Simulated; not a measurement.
# Rh2Pb4, r2SCAN: a self-consistent calculation at fixed positions

Program: an electronic-structure code (development build), plane waves with its own PAW datasets. The cell is strained, with displaced atoms. It was generated, and needn't be a real material.

## Input

Lengths are in Å, energies in eV and positions fractional. Keys for the starting density, mixing and convergence are left out.

```yaml
crystal:
  lattice:
    - [-3.378651, 3.439624, 2.985208]
    - [3.195207, -3.402186, 2.732392]
    - [3.244883, 3.268418, -2.942357]
  atoms:
    - { symbol: Rh, position: [0.246651, 0.243718, 0.00315] }
    - { symbol: Rh, position: [0.749697, 0.745131, 0.998037] }
    - { symbol: Pb, position: [0.660753, 0.166739, 0.820605] }
    - { symbol: Pb, position: [0.163081, 0.338404, 0.493843] }
    - { symbol: Pb, position: [0.335915, 0.847464, 0.175387] }
    - { symbol: Pb, position: [0.834028, 0.665578, 0.503598] }
kpoints:
  mp_grid: { grid: [4, 4, 4], shift: [0.0, 0.5, 0.0] }
magnetization:
  spin_polarized: false
scf:
  occupations: { method: fermi_dirac }
  lower_state_search: "off"
hamiltonian:
  pseudopotentials: { kind: paw }
  xc: r2scan
basis:
  ecutwfc: 500
```

## Result

- Free energy: -60514.2801 eV per cell, -10085.7133 eV per atom (its zero depends on the PAW datasets)
- Energy extrapolated to zero smearing: -60514.2379 eV per cell
- Valence electrons: 90
- k-points at the start of the run: 32
- Spin: not polarised

Electrons near each atom are the smooth valence density's integral over a sphere (radii in Å: Rh 1.40, Pb 1.40). The spheres may overlap, only waves up to 11 Å⁻¹ are summed, and the values aren't ionic charges.

| Atom | Electrons |
|---|---|
| Rh 1 | 16.39 |
| Rh 2 | 16.39 |
| Pb 3 | 12.15 |
| Pb 4 | 12.17 |
| Pb 5 | 12.15 |
| Pb 6 | 12.18 |

Long-wave Fourier components of the smooth valence density, as the integral over the cell of the density times exp(-iG·r), in electrons:

| h k l | d, Å | Re | Im |
|---|---|---|---|
| 1 -1 0 | 4.735 | 16.9 | -1.61 |
| 0 0 1 | 4.549 | 16.1 | -0.15 |
| 1 0 -1 | 4.411 | 1.71 | -0.02 |
| 1 0 0 | 4.370 | 0.04 | -0.01 |
| 0 1 -1 | 4.323 | 1.04 | 0.39 |
| 0 1 0 | 4.138 | 0.51 | -0.33 |
| 1 -1 1 | 3.352 | 8.51 | -1.38 |
| 1 -1 -1 | 3.213 | 7.99 | -0.86 |
| 1 1 -1 | 2.854 | 7.77 | -1.87 |
| 2 -1 0 | 2.716 | 20.5 | 0.85 |
| 2 -1 -1 | 2.687 | -19.9 | -0.69 |
| 1 -2 1 | 2.628 | 19.6 | 1.25 |
| 0 1 -2 | 2.624 | -19.4 | 1.13 |
| 1 0 -2 | 2.607 | 19.3 | -0.21 |

This state isn't known to be the ground state.
